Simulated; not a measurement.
# O8TaCs3, r2SCAN: a self-consistent calculation at fixed positions

Program: an electronic-structure code (development build), plane waves with its own PAW datasets. The cell is a known structure type with other elements put in, at an estimated volume. It was generated, and needn't be a real material.

## Input

Lengths are in Å, energies in eV and positions fractional. Keys for the starting density, mixing and convergence are left out.

```yaml
crystal:
  lattice:
    - [-3.609022, 3.609022, 4.125327]
    - [3.609022, -3.609022, 4.125327]
    - [3.609022, 3.609022, -4.125327]
  atoms:
    - { symbol: O, position: [0.339, 0.339, 0.272] }
    - { symbol: O, position: [0.661, 0.933, 0.0] }
    - { symbol: O, position: [0.067, 0.067, 0.728] }
    - { symbol: O, position: [0.933, 0.661, 0.0] }
    - { symbol: Ta, position: [0.0, 0.0, 0.0] }
    - { symbol: Cs, position: [0.5, 0.5, 0.0] }
    - { symbol: O, position: [0.272, 0.272, 0.428] }
    - { symbol: O, position: [0.728, 0.156, 0.0] }
    - { symbol: O, position: [0.844, 0.844, 0.572] }
    - { symbol: O, position: [0.156, 0.728, 0.0] }
    - { symbol: Cs, position: [0.75, 0.25, 0.5] }
    - { symbol: Cs, position: [0.25, 0.75, 0.5] }
kpoints:
  mp_grid: { grid: [4, 4, 4], shift: [0.0, 0.0, 0.0] }
magnetization:
  spin_polarized: false
scf:
  occupations: { method: cold, width: 0.0123 }
  lower_state_search: "off"
hamiltonian:
  pseudopotentials: { kind: paw }
  xc: r2scan
total_charge: 1
basis:
  ecutwfc: 500
```

## Result

- Free energy: -31551.7119 eV per cell, -2629.3093 eV per atom (its zero depends on the PAW datasets)
- Energy extrapolated to zero smearing: -31551.7119 eV per cell
- Valence electrons: 87
- k-points at the start of the run: 13
- Spin: not polarised

Electrons near each atom are the smooth valence density's integral over a sphere (radii in Å: O 0.95, Ta 1.40, Cs 1.40). The spheres may overlap, only waves up to 11 Å⁻¹ are summed, and the values aren't ionic charges.

| Atom | Electrons |
|---|---|
| O 1 | 5.69 |
| O 2 | 5.69 |
| O 3 | 5.69 |
| O 4 | 5.69 |
| Ta 5 | 10.91 |
| Cs 6 | 6.70 |
| O 7 | 5.65 |
| O 8 | 5.65 |
| O 9 | 5.65 |
| O 10 | 5.65 |
| Cs 11 | 6.71 |
| Cs 12 | 6.71 |

Long-wave Fourier components of the smooth valence density, as its integral over the cell times exp(-iG·r), in electrons:

| h k l | d, Å | Re | Im |
|---|---|---|---|
| 0 1 0 | 5.433 | 12.4 | 0.00 |
| 0 1 -1 | 5.433 | 12.4 | 0.00 |
| 1 0 0 | 5.433 | 12.4 | 0.00 |
| 1 0 -1 | 5.433 | 12.4 | 0.00 |
| 0 0 1 | 5.104 | 14.1 | 0.00 |
| 1 -1 0 | 5.104 | 14.1 | 0.00 |
| 1 1 -1 | 4.125 | 1.79 | 0.00 |
| 0 2 -1 | 3.208 | 11.1 | -17.1 |
| 1 1 0 | 3.208 | 11.1 | 17.1 |
| 1 1 -2 | 3.208 | 11.1 | 17.1 |
| 2 0 -1 | 3.208 | 11.1 | -17.1 |
| 0 1 1 | 3.006 | -0.29 | 15.0 |
| 0 1 -2 | 3.006 | -0.29 | 15.0 |
| 1 0 1 | 3.006 | -0.29 | 15.0 |

This state isn't known to be the ground state.
